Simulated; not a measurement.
# ReF5Rb2, r2SCAN: a self-consistent calculation at fixed positions

Program: an electronic-structure code (development build), plane waves with its own PAW datasets. The cell is a crystal's, with a point defect. It was generated, and needn't be a real material.

## Input

Lengths are in Å, energies in eV and positions fractional. Keys for the starting density, mixing and convergence are left out.

```yaml
crystal:
  lattice:
    - [3.128364, 5.349095, -0.183264]
    - [-3.096815, 5.33088, -0.072262]
    - [-0.087387, -0.116142, 4.703308]
  atoms:
    - { symbol: Re, position: [0.982468, 0.01965, 0.040898] }
    - { symbol: F, position: [0.298247, 0.842609, 0.235414] }
    - { symbol: F, position: [0.860428, 0.335043, 0.24236] }
    - { symbol: F, position: [0.801923, 0.851534, 0.166166] }
    - { symbol: F, position: [0.147059, 0.711463, 0.819661] }
    - { symbol: F, position: [0.704869, 0.183453, 0.805505] }
    - { symbol: Rb, position: [0.34436, 0.312672, 0.340374] }
    - { symbol: Rb, position: [0.666112, 0.711028, 0.719803] }
kpoints:
  mp_grid: { grid: [4, 4, 4], shift: [0.0, 0.5, 0.5] }
magnetization:
  spin_polarized: false
scf:
  occupations: { method: fermi_dirac }
  lower_state_search: "off"
hamiltonian:
  pseudopotentials: { kind: paw }
  xc: r2scan
basis:
  ecutwfc: 500
```

## Result

- Free energy: -21488.1546 eV per cell, -2686.0193 eV per atom (its zero depends on the PAW datasets)
- Energy extrapolated to zero smearing: -21488.0278 eV per cell
- Valence electrons: 68
- k-points at the start of the run: 32
- Spin: not polarised

Electrons near each atom are the smooth valence density's integral over a sphere (radii in Å: Re 1.40, F 0.96, Rb 1.40). The spheres may overlap, only waves up to 11 Å⁻¹ are summed, and the values aren't ionic charges.

| Atom | Electrons |
|---|---|
| Re 1 | 14.36 |
| F 2 | 6.78 |
| F 3 | 6.75 |
| F 4 | 6.76 |
| F 5 | 6.76 |
| F 6 | 6.83 |
| Rb 7 | 7.44 |
| Rb 8 | 7.47 |

Long-wave Fourier components of the smooth valence density, as its integral over the cell times exp(-iG·r), in electrons:

| h k l | d, Å | Re | Im |
|---|---|---|---|
| 1 0 0 | 5.386 | 11.3 | 7.68 |
| 0 1 0 | 5.364 | 13.0 | 4.47 |
| 1 1 0 | 5.335 | 15.3 | 4.20 |
| 0 0 1 | 4.697 | 15.3 | -8.43 |
| 1 0 -1 | 3.642 | 18.0 | 9.45 |
| 1 1 -1 | 3.613 | 19.9 | 2.00 |
| 0 1 1 | 3.546 | 7.22 | -0.54 |
| 0 1 -1 | 3.522 | 17.4 | 7.89 |
| 1 0 1 | 3.446 | 8.14 | 0.47 |
| 1 1 1 | 3.444 | 6.13 | 4.71 |
| 1 -1 0 | 3.111 | 0.40 | 1.95 |
| 2 1 0 | 3.094 | 12.6 | -3.15 |
| 1 2 0 | 3.082 | 10.7 | -0.93 |
| 2 0 0 | 2.693 | -11.0 | 5.18 |

This state isn't known to be the ground state.
